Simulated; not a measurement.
# P4Cu2Y2, r2SCANh: a self-consistent calculation at fixed positions

Program: an electronic-structure code (development build), plane waves with its own PAW datasets. The cell matches entry 1531280 of the Crystallography Open Database, at 1.019 times its volume per atom.

## Input

Lengths are in Å, energies in eV and positions fractional. Keys for the starting density, mixing and convergence are left out.

```yaml
crystal:
  lattice:
    - [2.661375, 2.690107, 0.0]
    - [2.661375, -2.690107, 0.0]
    - [0.0, 0.0, -9.753767]
  atoms:
    - { symbol: P, position: [0.25, 0.25, 0.0] }
    - { symbol: P, position: [0.75, 0.75, 0.0] }
    - { symbol: Cu, position: [0.25, 0.25, 0.5] }
    - { symbol: Cu, position: [0.75, 0.75, 0.5] }
    - { symbol: "Y", position: [0.25, 0.75, 0.76584] }
    - { symbol: "Y", position: [0.75, 0.25, 0.23416] }
    - { symbol: P, position: [0.25, 0.75, 0.3414] }
    - { symbol: P, position: [0.75, 0.25, 0.6586] }
kpoints:
  mp_grid: { grid: [3, 3, 1], shift: [0, 0, 0] }
magnetization:
  spin_polarized: false
scf:
  occupations: { method: cold, width: 0.0269 }
hamiltonian:
  pseudopotentials: { kind: paw }
  xc: r2scanh
basis:
  ecutwfc: 500
```

## Result

The hybrid ran on the mesh above. Its free energy and density were then corrected to a 5×5×2 mesh, by adding the change that an r2SCAN run showed between the two meshes.

- Free energy: -24023.8500 eV per cell, -3002.9812 eV per atom (its zero depends on the PAW datasets)
- Valence electrons: 80
- k-points at the start of the run: 4
- Spin: not polarised

Electrons near each atom are the smooth valence density's integral over a sphere (radii in Å: P 1.39, Cu 1.40, Y 1.40). The spheres may overlap, only waves up to 11 Å⁻¹ are summed, and the values aren't ionic charges.

| Atom | Electrons |
|---|---|
| P 1 | 4.41 |
| P 2 | 4.41 |
| Cu 3 | 18.83 |
| Cu 4 | 18.83 |
| Y 5 | 8.90 |
| Y 6 | 8.90 |
| P 7 | 4.74 |
| P 8 | 4.74 |

Long-wave Fourier components of the smooth valence density, as its integral over the cell times exp(-iG·r), in electrons:

| h k l | d, Å | Re | Im |
|---|---|---|---|
| 0 0 1 | 9.754 | -30.8 | 0.00 |
| 0 0 2 | 4.877 | 22.4 | 0.00 |
| 0 1 1 | 3.528 | -8.11 | 0.00 |
| 0 1 -1 | 3.528 | 8.11 | 0.00 |
| 1 0 1 | 3.528 | 8.11 | 0.00 |
| 1 0 -1 | 3.528 | -8.11 | 0.00 |
| 0 0 3 | 3.251 | -25.4 | 0.00 |
| 0 1 2 | 2.990 | -5.32 | 0.00 |
| 0 1 -2 | 2.990 | 5.32 | 0.00 |
| 1 0 2 | 2.990 | 5.32 | 0.00 |
| 1 0 -2 | 2.990 | -5.32 | 0.00 |
| 1 -1 0 | 2.690 | 18.6 | 0.00 |
| 1 1 0 | 2.661 | -18.6 | 0.00 |
| 1 -1 1 | 2.593 | -24.3 | 0.00 |

This state isn't known to be the ground state.
